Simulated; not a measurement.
# HgC4O6, a composed functional: a self-consistent calculation at fixed positions

Program: an electronic-structure code (development build), plane waves with its own PAW datasets. The cell is a known structure type with other elements put in, then strained and with its atoms displaced. It was generated, and needn't be a real material.

## Input

Lengths are in Å, energies in eV and positions fractional. Keys for the starting density, mixing and convergence are left out.

```yaml
crystal:
  lattice:
    - [4.748442, 0.007861, -0.001511]
    - [-1.611942, 5.237645, 0.093719]
    - [-2.032229, -2.144048, 5.441673]
  atoms:
    - { symbol: Hg, position: [0.002058, 0.003835, 0.997885] }
    - { symbol: C, position: [0.212455, 0.127417, 0.813619] }
    - { symbol: C, position: [0.784404, 0.865446, 0.187907] }
    - { symbol: O, position: [0.390343, 0.01522, 0.746386] }
    - { symbol: O, position: [0.615276, 0.986825, 0.254466] }
    - { symbol: C, position: [0.192564, 0.332299, 0.74084] }
    - { symbol: C, position: [0.811794, 0.671906, 0.26062] }
    - { symbol: O, position: [0.338294, 0.406911, 0.618646] }
    - { symbol: O, position: [0.666514, 0.58569, 0.379204] }
    - { symbol: O, position: [0.024626, 0.455476, 0.781553] }
    - { symbol: O, position: [0.973616, 0.54185, 0.2185] }
kpoints:
  mp_grid: { grid: [5, 4, 4], shift: [0.0, 0.5, 0.5] }
magnetization:
  spin_polarized: false
scf:
  occupations: { method: methfessel_paxton, width: 0.0269 }
  lower_state_search: "off"
hamiltonian:
  pseudopotentials: { kind: paw }
  xc: { exchange: { b88: 0.13, slater: 0.87 }, correlation: lda }
basis:
  ecutwfc: 420
```

## Result

- Free energy: -17889.3069 eV per cell, -1626.3006 eV per atom (its zero depends on the PAW datasets)
- Energy extrapolated to zero smearing: -17889.3071 eV per cell
- Valence electrons: 72
- k-points at the start of the run: 40
- Spin: not polarised

Electrons near each atom are the smooth valence density's integral over a sphere (radii in Å: Hg 1.40, C 1.06, O 0.95). The spheres may overlap, only waves up to 11 Å⁻¹ are summed, and the values aren't ionic charges.

| Atom | Electrons |
|---|---|
| Hg 1 | 19.10 |
| C 2 | 5.13 |
| C 3 | 5.17 |
| O 4 | 5.71 |
| O 5 | 5.72 |
| C 6 | 6.18 |
| C 7 | 6.27 |
| O 8 | 5.84 |
| O 9 | 5.83 |
| O 10 | 5.84 |
| O 11 | 5.83 |

Long-wave Fourier components of the smooth valence density, as its integral over the cell times exp(-iG·r), in electrons:

| h k l | d, Å | Re | Im |
|---|---|---|---|
| 0 0 1 | 5.478 | 12.9 | 0.18 |
| 0 1 0 | 4.911 | 8.79 | -0.63 |
| 0 1 -1 | 4.527 | 5.32 | -0.59 |
| 1 0 -1 | 4.267 | -2.56 | -0.28 |
| 1 0 0 | 4.118 | 15.6 | 0.05 |
| 1 -1 0 | 4.039 | 16.1 | -0.14 |
| 1 -1 -1 | 3.466 | 9.12 | 0.19 |
| 0 1 1 | 3.150 | 31.6 | 0.13 |
| 1 -1 1 | 3.071 | 5.50 | 0.44 |
| 1 1 -1 | 3.021 | 7.46 | -0.75 |
| 1 0 -2 | 2.917 | 12.8 | -0.92 |
| 0 1 -2 | 2.854 | 12.4 | -0.66 |
| 1 0 1 | 2.777 | 36.0 | -0.20 |
| 0 0 2 | 2.739 | -10.4 | 0.42 |

This state isn't known to be the ground state.
